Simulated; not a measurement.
# O2Cu2Cl2, r2SCAN +U: a self-consistent calculation at fixed positions

Program: an electronic-structure code (development build), plane waves with its own PAW datasets. The cell is a known structure type with other elements put in, at an estimated volume. It was generated, and needn't be a real material.

## Input

Lengths are in Å, energies in eV and positions fractional. Keys for the starting density, mixing and convergence are left out.

```yaml
crystal:
  lattice:
    - [5.22085237, 0.0, 0.0]
    - [2.61042668, -4.53052123, 0.0]
    - [0.0, 0.0, -4.50131475]
  atoms:
    - { symbol: O, position: [0.8739, 0.2522, 0.75], spin: 0.0 }
    - { symbol: O, position: [0.1261, 0.7478, 0.25], spin: 0.0 }
    - { symbol: Cu, position: [0.0, 0.0, 0.0], spin: 1.0 }
    - { symbol: Cu, position: [0.0, 0.0, 0.5], spin: 1.0 }
    - { symbol: Cl, position: [0.3285, 0.343, 0.75], spin: 0.0 }
    - { symbol: Cl, position: [0.6715, 0.657, 0.25], spin: 0.0 }
kpoints:
  mp_grid: { grid: [4, 4, 4], shift: [0.0, 0.5, 0.5] }
magnetization:
  spin_polarized: true
scf:
  occupations: { method: fermi_dirac, width: 0.0656 }
hamiltonian:
  pseudopotentials: { kind: paw }
  xc: r2scan
  hubbard:
    projectors: all-electron-ortho-atomic
    sites: [{ species: Cu, l: d, u_eff: 2.8 }]
basis:
  ecutwfc: 500
```

## Result

- Free energy: -16557.1825 eV per cell, -2759.5304 eV per atom (its zero depends on the PAW datasets)
- Energy extrapolated to zero smearing: -16557.1534 eV per cell
- Valence electrons: 64
- k-points at the start of the run: 12
- Spin: collinear
- Total spin moment of the cell: about 1.4 μB

Electrons near each atom are the smooth valence density's integral over a sphere (radii in Å: O 0.95, Cu 1.40, Cl 1.28). The spheres may overlap, only waves up to 11 Å⁻¹ are summed, and the values aren't ionic charges. The spin moments are the program's own, from other spheres that don't overlap.

| Atom | Electrons | Spin moment, μB |
|---|---|---|
| O 1 | 5.88 | 0.21 |
| O 2 | 5.88 | 0.21 |
| Cu 3 | 20.58 | 0.11 |
| Cu 4 | 20.58 | 0.11 |
| Cl 5 | 5.96 | 0.30 |
| Cl 6 | 5.96 | 0.30 |

Long-wave Fourier components of the smooth valence density, as its integral over the cell times exp(-iG·r), in electrons:

| h k l | d, Å | Re | Im |
|---|---|---|---|
| 0 1 0 | 4.530 | 27.1 | 0.00 |
| 1 0 0 | 4.524 | 35.5 | 0.00 |
| 1 1 0 | 4.524 | 35.5 | 0.00 |
| 0 1 1 | 3.193 | 15.3 | 0.00 |
| 0 1 -1 | 3.193 | -15.3 | 0.00 |
| 1 0 1 | 3.191 | 0.05 | 0.00 |
| 1 0 -1 | 3.191 | -0.05 | 0.00 |
| 1 1 1 | 3.191 | -0.05 | 0.00 |
| 1 1 -1 | 3.191 | 0.05 | 0.00 |
| 1 2 0 | 2.614 | 26.8 | 0.00 |
| 1 -1 0 | 2.614 | 26.8 | 0.00 |
| 2 1 0 | 2.610 | 40.8 | 0.00 |
| 0 2 0 | 2.265 | 16.5 | 0.00 |
| 2 0 0 | 2.262 | 22.5 | 0.00 |

This state isn't known to be the ground state.
